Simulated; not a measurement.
# Lu2Cl2O4H4, a composed functional: a self-consistent calculation at fixed positions

Program: an electronic-structure code (development build), plane waves with its own PAW datasets. The cell is a slab in vacuum. It was generated, and needn't be a real material.

## Input

Lengths are in Å, energies in eV and positions fractional. Keys for the starting density, mixing and convergence are left out.

```yaml
crystal:
  lattice:
    - [6.579561, 0.0, 0.0]
    - [-1.551304, 5.995251, 0.0]
    - [0.0, 0.0, 18.80676845]
  atoms:
    - { symbol: Lu, position: [0.105243, 0.278036, 0.54542068] }
    - { symbol: Lu, position: [0.893349, 0.721918, 0.45333716] }
    - { symbol: Cl, position: [0.423346, 0.22933, 0.4531141] }
    - { symbol: Cl, position: [0.57804, 0.773994, 0.54634915] }
    - { symbol: O, position: [0.905607, 0.103296, 0.45318268] }
    - { symbol: O, position: [0.094949, 0.896267, 0.54631762] }
    - { symbol: H, position: [0.766076, 0.132675, 0.45432869] }
    - { symbol: H, position: [0.235801, 0.872073, 0.54803506] }
    - { symbol: O, position: [0.157119, 0.54133, 0.45196494] }
    - { symbol: O, position: [0.843887, 0.459832, 0.54686068] }
    - { symbol: H, position: [0.299493, 0.645256, 0.45234169] }
    - { symbol: H, position: [0.69998, 0.355907, 0.54594245] }
kpoints:
  mp_grid: { grid: [3, 3, 1], shift: [0.0, 0.5, 0.0] }
magnetization:
  spin_polarized: false
scf:
  occupations: { method: fermi_dirac, width: 0.0185 }
  lower_state_search: "off"
hamiltonian:
  pseudopotentials: { kind: paw }
  xc:
    exchange: { pbe: { weight: 1.0, kappa: 1.206, mu: 0.2408 } }
    correlation: pbe
efield:
  axis: 3
  dipole_correction: true
basis:
  ecutwfc: 420
```

## Result

- Free energy: -34071.2568 eV per cell, -2839.2714 eV per atom (its zero depends on the PAW datasets)
- Energy extrapolated to zero smearing: -34071.2568 eV per cell
- Valence electrons: 92
- k-points at the start of the run: 5
- Spin: not polarised

Electrons near each atom are the smooth valence density's integral over a sphere (radii in Å: Lu 1.40, Cl 1.28, O 0.95, H 0.66). The spheres may overlap, only waves up to 11 Å⁻¹ are summed, and the values aren't ionic charges.

| Atom | Electrons |
|---|---|
| Lu 1 | 22.73 |
| Lu 2 | 22.72 |
| Cl 3 | 6.21 |
| Cl 4 | 6.21 |
| O 5 | 5.83 |
| O 6 | 5.83 |
| H 7 | 1.02 |
| H 8 | 1.04 |
| O 9 | 5.81 |
| O 10 | 5.81 |
| H 11 | 0.99 |
| H 12 | 0.97 |

Long-wave Fourier components of the smooth valence density, as its integral over the cell times exp(-iG·r), in electrons:

| h k l | d, Å | Re | Im |
|---|---|---|---|
| 0 0 1 | 18.807 | -87.1 | -0.26 |
| 0 0 2 | 9.403 | 73.4 | 0.44 |
| 1 0 0 | 6.370 | 39.7 | 0.16 |
| 0 0 3 | 6.269 | -53.4 | -0.48 |
| 1 0 1 | 6.033 | -32.9 | -0.24 |
| 1 0 -1 | 6.033 | -42.7 | -0.04 |
| 0 1 0 | 5.995 | -7.80 | 0.02 |
| 0 1 1 | 5.712 | 14.7 | 0.12 |
| 0 1 -1 | 5.712 | 0.14 | -0.08 |
| 1 0 2 | 5.274 | 23.1 | 0.24 |
| 1 0 -2 | 5.274 | 41.7 | -0.09 |
| 0 1 2 | 5.055 | -20.2 | -0.32 |
| 0 1 -2 | 5.055 | 7.59 | 0.03 |
| 1 -1 0 | 5.041 | 17.0 | 0.08 |

This state isn't known to be the ground state.
